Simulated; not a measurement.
# H4K2N2, PBE0: a self-consistent calculation at fixed positions

Program: an electronic-structure code (development build), plane waves with its own PAW datasets. The cell is strained, with displaced atoms. It was generated, and needn't be a real material.

## Input

Lengths are in Å, energies in eV and positions fractional. Keys for the starting density, mixing and convergence are left out.

```yaml
crystal:
  lattice:
    - [4.571436, 0.047062, 0.049885]
    - [0.040063, 4.090276, -0.023925]
    - [-0.559527, -0.044395, 6.135999]
  atoms:
    - { symbol: H, position: [0.304562, 0.049477, 0.891971] }
    - { symbol: H, position: [0.714959, 0.530239, 0.117516] }
    - { symbol: H, position: [0.732872, 0.937681, 0.135149] }
    - { symbol: H, position: [0.293123, 0.456148, 0.878815] }
    - { symbol: K, position: [0.239942, 0.266147, 0.288569] }
    - { symbol: K, position: [0.739839, 0.758172, 0.697279] }
    - { symbol: "N", position: [0.291397, 0.231768, 0.768108] }
    - { symbol: "N", position: [0.698073, 0.780529, 0.238168] }
kpoints:
  mp_grid: { grid: [3, 3, 2], shift: [0, 0, 0] }
magnetization:
  spin_polarized: false
scf:
  occupations: { method: fermi_dirac }
hamiltonian:
  pseudopotentials: { kind: paw }
  xc: pbe0
basis:
  ecutwfc: 420
```

## Result

The hybrid ran on the mesh above. Its free energy and density were then corrected to a 4×5×3 mesh, by adding the change that a PBE run showed between the two meshes.

- Free energy: -3910.7531 eV per cell, -488.8441 eV per atom (its zero depends on the PAW datasets)
- Valence electrons: 32
- k-points at the start of the run: 10
- Spin: not polarised

Electrons near each atom are the smooth valence density's integral over a sphere (radii in Å: H 0.66, K 1.40, N 1.02). The spheres may overlap, only waves up to 11 Å⁻¹ are summed, and the values aren't ionic charges.

| Atom | Electrons |
|---|---|
| H 1 | 0.89 |
| H 2 | 0.67 |
| H 3 | 1.16 |
| H 4 | 0.80 |
| K 5 | 7.83 |
| K 6 | 7.83 |
| N 7 | 5.02 |
| N 8 | 5.07 |

Long-wave Fourier components of the smooth valence density, as its integral over the cell times exp(-iG·r), in electrons:

| h k l | d, Å | Re | Im |
|---|---|---|---|
| 0 0 1 | 6.141 | -0.94 | -0.28 |
| 1 0 0 | 4.556 | -3.29 | -0.03 |
| 0 1 0 | 4.089 | 0.95 | -0.03 |
| 1 0 -1 | 3.808 | 1.24 | -0.15 |
| 1 0 1 | 3.527 | -2.47 | -1.24 |
| 0 1 -1 | 3.423 | 2.38 | -1.16 |
| 0 1 1 | 3.385 | -2.22 | -0.20 |
| 1 1 0 | 3.072 | -18.2 | 0.19 |
| 0 0 2 | 3.071 | -15.7 | -0.49 |
| 1 -1 0 | 3.015 | 17.2 | 1.81 |
| 1 1 -1 | 2.820 | 2.51 | -0.19 |
| 1 -1 -1 | 2.755 | -4.77 | -0.50 |
| 1 1 1 | 2.681 | 0.84 | 0.10 |
| 1 -1 1 | 2.661 | 1.40 | -0.41 |

This state isn't known to be the ground state.
